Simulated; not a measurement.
# Li3TbTlBi, PBE: a self-consistent calculation at fixed positions

Program: an electronic-structure code (development build), plane waves with its own PAW datasets. The cell is a crystal's, with a point defect. It was generated, and needn't be a real material.

## Input

Lengths are in Å, energies in eV and positions fractional. Keys for the starting density, mixing and convergence are left out.

```yaml
crystal:
  lattice:
    - [4.548728, -0.047693, -0.054983]
    - [-2.315667, 3.963592, 0.057312]
    - [-0.087048, 0.054515, 7.199715]
  atoms:
    - { symbol: Li, position: [0.319993, 0.65412, 0.664946] }
    - { symbol: Li, position: [0.672565, 0.371916, 0.354891] }
    - { symbol: Li, position: [0.924552, 0.937311, 0.466406] }
    - { symbol: Tb, position: [0.99706, 0.062034, 0.975509] }
    - { symbol: Tl, position: [0.331713, 0.794449, 0.204595] }
    - { symbol: Bi, position: [0.637953, 0.307175, 0.766973] }
kpoints:
  mp_grid: { grid: [5, 5, 3], shift: [0.5, 0.5, 0.0] }
magnetization:
  spin_polarized: false
scf:
  occupations: { method: fermi_dirac }
  lower_state_search: "off"
hamiltonian:
  pseudopotentials: { kind: paw }
  xc: pbe
basis:
  ecutwfc: 420
```

## Result

- Free energy: -34395.0990 eV per cell, -5732.5165 eV per atom (its zero depends on the PAW datasets)
- Energy extrapolated to zero smearing: -34394.6716 eV per cell
- Valence electrons: 56
- k-points at the start of the run: 38
- Spin: not polarised

Electrons near each atom are the smooth valence density's integral over a sphere (radii in Å: Li 1.40, Tb 1.40, Tl 1.40, Bi 1.40). The spheres may overlap, only waves up to 11 Å⁻¹ are summed, and the values aren't ionic charges.

| Atom | Electrons |
|---|---|
| Li 1 | 2.81 |
| Li 2 | 2.76 |
| Li 3 | 2.58 |
| Tb 4 | 16.98 |
| Tl 5 | 11.43 |
| Bi 6 | 13.10 |

Long-wave Fourier components of the smooth valence density, as its integral over the cell times exp(-iG·r), in electrons:

| h k l | d, Å | Re | Im |
|---|---|---|---|
| 0 0 1 | 7.197 | 16.0 | 4.38 |
| 1 -1 0 | 3.974 | -0.47 | -1.36 |
| 0 1 0 | 3.939 | 11.0 | -5.26 |
| 1 0 0 | 3.903 | 2.94 | 1.22 |
| 0 0 2 | 3.599 | -3.34 | 2.56 |
| 1 -1 -1 | 3.521 | 1.98 | 0.85 |
| 0 1 1 | 3.477 | 26.0 | -8.10 |
| 1 0 -1 | 3.450 | 20.6 | -1.46 |
| 1 -1 1 | 3.438 | 13.8 | 8.78 |
| 0 1 -1 | 3.434 | -2.49 | -0.52 |
| 1 0 1 | 3.412 | -0.10 | -2.53 |
| 1 -1 -2 | 2.706 | 16.2 | 2.24 |
| 0 1 2 | 2.676 | 20.5 | -0.18 |
| 1 0 -2 | 2.663 | 25.9 | -3.83 |

This state isn't known to be the ground state.
